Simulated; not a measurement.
# TaHf3, a composed functional: a self-consistent calculation at fixed positions

Program: an electronic-structure code (development build), plane waves with its own PAW datasets. The cell is a known structure type with other elements put in, then strained and with its atoms displaced. It was generated, and needn't be a real material.

## Input

Lengths are in Å, energies in eV and positions fractional. Keys for the starting density, mixing and convergence are left out.

```yaml
crystal:
  lattice:
    - [0.009982, 4.009698, -0.03745]
    - [3.926548, 0.009982, 0.039907]
    - [1.922069, 2.053192, -4.465781]
  atoms:
    - { symbol: Ta, position: [0.986385, 0.980761, 0.069022] }
    - { symbol: Hf, position: [0.51613, 0.503939, 0.012792] }
    - { symbol: Hf, position: [0.233326, 0.732788, 0.523042] }
    - { symbol: Hf, position: [0.737107, 0.243488, 0.501153] }
kpoints:
  mp_grid: { grid: [5, 5, 4], shift: [0.5, 0.0, 0.0] }
magnetization:
  spin_polarized: false
scf:
  occupations: { method: fermi_dirac }
  lower_state_search: "off"
hamiltonian:
  pseudopotentials: { kind: paw }
  xc: { exchange: pbe, correlation: lyp }
basis:
  ecutwfc: 420
```

## Result

- Free energy: -57045.8736 eV per cell, -14261.4684 eV per atom (its zero depends on the PAW datasets)
- Energy extrapolated to zero smearing: -57045.8019 eV per cell
- Valence electrons: 91
- k-points at the start of the run: 51
- Spin: not polarised

Electrons near each atom are the smooth valence density's integral over a sphere (radii in Å: Ta 1.40, Hf 1.40). The spheres may overlap, only waves up to 11 Å⁻¹ are summed, and the values aren't ionic charges.

| Atom | Electrons |
|---|---|
| Ta 1 | 11.63 |
| Hf 2 | 24.49 |
| Hf 3 | 24.51 |
| Hf 4 | 24.56 |

Long-wave Fourier components of the smooth valence density, as its integral over the cell times exp(-iG·r), in electrons:

| h k l | d, Å | Re | Im |
|---|---|---|---|
| 0 0 1 | 4.466 | -12.7 | -2.51 |
| 1 0 1 | 3.684 | -9.40 | 0.78 |
| 1 0 0 | 3.632 | -10.9 | 2.72 |
| 0 1 0 | 3.622 | -12.8 | 1.35 |
| 0 1 1 | 3.567 | -13.0 | -0.42 |
| 1 1 1 | 2.812 | -10.9 | -7.86 |
| 1 -1 0 | 2.797 | -10.6 | -2.10 |
| 1 0 2 | 2.412 | -14.5 | 0.61 |
| 1 -1 1 | 2.401 | 47.9 | -6.16 |
| 0 1 -1 | 2.396 | -7.59 | 2.17 |
| 1 1 0 | 2.381 | 47.8 | 4.00 |
| 1 1 2 | 2.378 | 46.6 | -6.59 |
| 1 0 -1 | 2.369 | -12.7 | 2.25 |
| 0 1 2 | 2.349 | -7.76 | -0.72 |

This state isn't known to be the ground state.
